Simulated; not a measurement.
# As2C2La2, r2SCAN: a self-consistent calculation at fixed positions

Program: an electronic-structure code (development build), plane waves with its own PAW datasets. The cell is a known structure type with other elements put in, then strained and with its atoms displaced. It was generated, and needn't be a real material.

## Input

Lengths are in Å, energies in eV and positions fractional. Keys for the starting density, mixing and convergence are left out.

```yaml
crystal:
  lattice:
    - [-0.122662, 4.124298, 0.108644]
    - [4.138455, -0.122662, -0.006529]
    - [2.019552, 1.806857, -7.156804]
  atoms:
    - { symbol: As, position: [0.987196, 0.00652, 0.007088] }
    - { symbol: As, position: [0.750589, 0.244802, 0.50096] }
    - { symbol: C, position: [0.163422, 0.171879, 0.667458] }
    - { symbol: C, position: [0.914175, 0.406901, 0.169996] }
    - { symbol: La, position: [0.59299, 0.588011, 0.844117] }
    - { symbol: La, position: [0.324512, 0.833252, 0.338396] }
kpoints:
  mp_grid: { grid: [5, 5, 3], shift: [0.0, 0.0, 0.0] }
magnetization:
  spin_polarized: false
scf:
  occupations: { method: cold, width: 0.0806 }
  lower_state_search: "off"
hamiltonian:
  pseudopotentials: { kind: paw }
  xc: r2scan
basis:
  ecutwfc: 500
```

## Result

- Free energy: -22761.0386 eV per cell, -3793.5064 eV per atom (its zero depends on the PAW datasets)
- Energy extrapolated to zero smearing: -22761.0376 eV per cell
- Valence electrons: 60
- k-points at the start of the run: 38
- Spin: not polarised

Electrons near each atom are the smooth valence density's integral over a sphere (radii in Å: As 1.40, C 1.06, La 1.40). The spheres may overlap, only waves up to 11 Å⁻¹ are summed, and the values aren't ionic charges.

| Atom | Electrons |
|---|---|
| As 1 | 14.14 |
| As 2 | 14.11 |
| C 3 | 3.33 |
| C 4 | 3.35 |
| La 5 | 8.16 |
| La 6 | 8.17 |

Long-wave Fourier components of the smooth valence density, as its integral over the cell times exp(-iG·r), in electrons:

| h k l | d, Å | Re | Im |
|---|---|---|---|
| 0 0 1 | 7.200 | 0.21 | -0.74 |
| 1 0 0 | 4.013 | 8.27 | 9.68 |
| 0 1 1 | 3.974 | 7.77 | 7.00 |
| 0 1 0 | 3.972 | 8.98 | -8.28 |
| 1 0 1 | 3.902 | 7.20 | -7.42 |
| 0 0 2 | 3.600 | 15.2 | 3.60 |
| 1 0 -1 | 3.209 | 12.2 | -1.99 |
| 0 1 2 | 3.133 | 3.11 | -13.0 |
| 0 1 -1 | 3.131 | 3.37 | 12.0 |
| 1 0 2 | 3.045 | 11.0 | 3.78 |
| 1 -1 0 | 3.006 | -0.05 | 1.46 |
| 1 1 1 | 2.833 | -0.03 | -1.09 |
| 1 -1 -1 | 2.814 | 20.9 | -8.36 |
| 1 -1 1 | 2.736 | 20.3 | 9.57 |

This state isn't known to be the ground state.
